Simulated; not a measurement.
# Hf4Ga8, PBE: a self-consistent calculation at fixed positions

Program: an electronic-structure code (development build), plane waves with its own PAW datasets. The cell is a known structure type with other elements put in, then strained and with its atoms displaced. It was generated, and needn't be a real material.

## Input

Lengths are in Å, energies in eV and positions fractional. Keys for the starting density, mixing and convergence are left out.

```yaml
crystal:
  lattice:
    - [5.291572, -0.119209, -0.041212]
    - [-2.749024, 4.627653, -0.074707]
    - [-0.067763, -0.180962, 8.645007]
  atoms:
    - { symbol: Hf, position: [0.288158, 0.681299, 0.065996] }
    - { symbol: Hf, position: [0.785081, 0.39043, 0.579697] }
    - { symbol: Hf, position: [0.313234, 0.680421, 0.419263] }
    - { symbol: Hf, position: [0.643061, 0.340763, 0.913663] }
    - { symbol: Ga, position: [0.929797, 0.718636, 0.220802] }
    - { symbol: Ga, position: [0.151317, 0.836874, 0.771468] }
    - { symbol: Ga, position: [0.334979, 0.193667, 0.239122] }
    - { symbol: Ga, position: [0.138183, 0.32123, 0.72887] }
    - { symbol: Ga, position: [0.879944, 0.228893, 0.271683] }
    - { symbol: Ga, position: [0.679087, 0.812825, 0.762017] }
    - { symbol: Ga, position: [0.992753, 0.023357, 0.041564] }
    - { symbol: Ga, position: [0.974233, 0.957454, 0.482429] }
kpoints:
  mp_grid: { grid: [4, 4, 2], shift: [0.5, 0.5, 0.5] }
magnetization:
  spin_polarized: false
scf:
  occupations: { method: fermi_dirac }
  lower_state_search: "off"
hamiltonian:
  pseudopotentials: { kind: paw }
  xc: pbe
basis:
  ecutwfc: 420
```

## Result

- Free energy: -93148.6017 eV per cell, -7762.3835 eV per atom (its zero depends on the PAW datasets)
- Energy extrapolated to zero smearing: -93148.5310 eV per cell
- Valence electrons: 208
- k-points at the start of the run: 16
- Spin: not polarised

Electrons near each atom are the smooth valence density's integral over a sphere (radii in Å: Hf 1.40, Ga 1.40). The spheres may overlap, only waves up to 11 Å⁻¹ are summed, and the values aren't ionic charges.

| Atom | Electrons |
|---|---|
| Hf 1 | 24.06 |
| Hf 2 | 24.17 |
| Hf 3 | 24.08 |
| Hf 4 | 23.97 |
| Ga 5 | 12.78 |
| Ga 6 | 12.34 |
| Ga 7 | 12.45 |
| Ga 8 | 12.38 |
| Ga 9 | 12.42 |
| Ga 10 | 12.24 |
| Ga 11 | 12.55 |
| Ga 12 | 12.26 |

Long-wave Fourier components of the smooth valence density, as its integral over the cell times exp(-iG·r), in electrons:

| h k l | d, Å | Re | Im |
|---|---|---|---|
| 0 0 1 | 8.638 | 2.52 | -1.78 |
| 1 -1 0 | 4.668 | -23.2 | -5.49 |
| 0 1 0 | 4.561 | -16.7 | 7.75 |
| 1 0 0 | 4.486 | 20.6 | -5.31 |
| 0 0 2 | 4.319 | 3.96 | -0.55 |
| 1 -1 1 | 4.118 | 18.4 | -7.49 |
| 0 1 -1 | 4.106 | -7.04 | 6.55 |
| 1 -1 -1 | 4.095 | -5.00 | -12.0 |
| 1 0 -1 | 4.040 | 12.6 | -1.13 |
| 0 1 1 | 3.965 | 17.8 | -8.39 |
| 1 0 1 | 3.925 | -37.5 | -12.5 |
| 0 1 -2 | 3.205 | -11.1 | 5.64 |
| 1 -1 2 | 3.181 | -17.3 | 3.11 |
| 1 0 -2 | 3.168 | -10.2 | 21.3 |

This state isn't known to be the ground state.
